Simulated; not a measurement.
# TlLu, r2SCAN: a self-consistent calculation at fixed positions

Program: an electronic-structure code (development build), plane waves with its own PAW datasets. The cell is a known structure type with other elements put in, at an estimated volume. It was generated, and needn't be a real material.

## Input

Lengths are in Å, energies in eV and positions fractional. Keys for the starting density, mixing and convergence are left out.

```yaml
crystal:
  lattice:
    - [3.75069, 0.0, 0.0]
    - [0.0, 3.75069, 0.0]
    - [0.0, 0.0, 3.75069]
  atoms:
    - { symbol: Tl, position: [0.5, 0.5, 0.5] }
    - { symbol: Lu, position: [0.0, 0.0, 0.0] }
kpoints:
  mp_grid: { grid: [5, 5, 5], shift: [0.0, 0.0, 0.0] }
magnetization:
  spin_polarized: false
scf:
  occupations: { method: fermi_dirac }
  lower_state_search: "off"
hamiltonian:
  pseudopotentials: { kind: paw }
  xc: r2scan
basis:
  ecutwfc: 500
```

## Result

- Free energy: -26202.9751 eV per cell, -13101.4875 eV per atom (its zero depends on the PAW datasets)
- Energy extrapolated to zero smearing: -26202.9644 eV per cell
- Valence electrons: 38
- k-points at the start of the run: 10
- Spin: not polarised

Electrons near each atom are the smooth valence density's integral over a sphere (radii in Å: Tl 1.40, Lu 1.40). The spheres may overlap, only waves up to 11 Å⁻¹ are summed, and the values aren't ionic charges.

| Atom | Electrons |
|---|---|
| Tl 1 | 11.45 |
| Lu 2 | 22.75 |

Long-wave Fourier components of the smooth valence density, as its integral over the cell times exp(-iG·r), in electrons:

| h k l | d, Å | Re | Im |
|---|---|---|---|
| 0 0 1 | 3.751 | 10.6 | 0.00 |
| 0 1 0 | 3.751 | 10.6 | 0.00 |
| 1 0 0 | 3.751 | 10.6 | 0.00 |
| 0 1 1 | 2.652 | 21.8 | 0.00 |
| 0 1 -1 | 2.652 | 21.8 | 0.00 |
| 1 0 1 | 2.652 | 21.8 | 0.00 |
| 1 0 -1 | 2.652 | 21.8 | 0.00 |
| 1 1 0 | 2.652 | 21.8 | 0.00 |
| 1 -1 0 | 2.652 | 21.8 | 0.00 |
| 1 1 1 | 2.166 | 9.32 | 0.00 |
| 1 1 -1 | 2.166 | 9.32 | 0.00 |
| 1 -1 1 | 2.166 | 9.32 | 0.00 |
| 1 -1 -1 | 2.166 | 9.32 | 0.00 |
| 0 0 2 | 1.875 | 15.1 | 0.00 |

This state isn't known to be the ground state.
